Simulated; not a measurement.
# Co2O6BaPr, PBE: a self-consistent calculation at fixed positions

Program: an electronic-structure code (development build), plane waves with its own PAW datasets. The cell is strained, with displaced atoms. It was generated, and needn't be a real material.

## Input

Lengths are in Å, energies in eV and positions fractional. Keys for the starting density, mixing and convergence are left out.

```yaml
crystal:
  lattice:
    - [3.862011, -0.078851, 0.075575]
    - [-0.078851, 3.875534, -0.077538]
    - [0.147576, -0.15141, 7.414951]
  atoms:
    - { symbol: Co, position: [0.498354, 0.493168, 0.247887] }
    - { symbol: Co, position: [0.501267, 0.503087, 0.752367] }
    - { symbol: O, position: [0.496988, 0.001408, 0.222049] }
    - { symbol: O, position: [0.000435, 0.505143, 0.22587] }
    - { symbol: O, position: [0.507108, 0.002273, 0.776386] }
    - { symbol: O, position: [0.016226, 0.506328, 0.780456] }
    - { symbol: Ba, position: [0.98258, 0.001163, 0.000444] }
    - { symbol: Pr, position: [0.998985, 0.002511, 0.497441] }
    - { symbol: O, position: [0.502833, 0.501755, 0.995799] }
    - { symbol: O, position: [0.499595, 0.496846, 0.495238] }
kpoints:
  mp_grid: { grid: [5, 5, 3], shift: [0.5, 0.0, 0.5] }
magnetization:
  spin_polarized: false
scf:
  occupations: { method: fermi_dirac }
  lower_state_search: "off"
hamiltonian:
  pseudopotentials: { kind: paw }
  xc: pbe
basis:
  ecutwfc: 420
```

## Result

- Free energy: -26541.9573 eV per cell, -2654.1957 eV per atom (its zero depends on the PAW datasets)
- Energy extrapolated to zero smearing: -26541.6251 eV per cell
- Valence electrons: 93
- k-points at the start of the run: 38
- Spin: not polarised

Electrons near each atom are the smooth valence density's integral over a sphere (radii in Å: Co 1.39, O 0.95, Ba 1.40, Pr 1.40). The spheres may overlap, only waves up to 11 Å⁻¹ are summed, and the values aren't ionic charges.

| Atom | Electrons |
|---|---|
| Co 1 | 17.89 |
| Co 2 | 17.89 |
| O 3 | 5.66 |
| O 4 | 5.66 |
| O 5 | 5.65 |
| O 6 | 5.66 |
| Ba 7 | 7.65 |
| Pr 8 | 10.23 |
| O 9 | 5.70 |
| O 10 | 5.69 |

Long-wave Fourier components of the smooth valence density, as its integral over the cell times exp(-iG·r), in electrons:

| h k l | d, Å | Re | Im |
|---|---|---|---|
| 0 0 1 | 7.406 | 1.74 | -0.25 |
| 0 1 0 | 3.871 | -25.1 | -0.28 |
| 1 0 0 | 3.857 | -25.1 | 0.25 |
| 0 0 2 | 3.703 | -24.0 | 1.09 |
| 0 1 -1 | 3.487 | -1.71 | 0.33 |
| 1 0 1 | 3.476 | -2.64 | 0.30 |
| 0 1 1 | 3.377 | -3.34 | 0.19 |
| 1 0 -1 | 3.369 | -2.44 | 0.60 |
| 1 -1 0 | 2.788 | 23.4 | 0.25 |
| 0 1 -2 | 2.730 | 23.0 | 0.72 |
| 1 0 2 | 2.724 | 23.0 | 0.76 |
| 1 1 0 | 2.680 | 22.5 | 1.45 |
| 1 -1 1 | 2.659 | -5.57 | 0.21 |
| 0 1 2 | 2.625 | 22.0 | -0.79 |

This state isn't known to be the ground state.
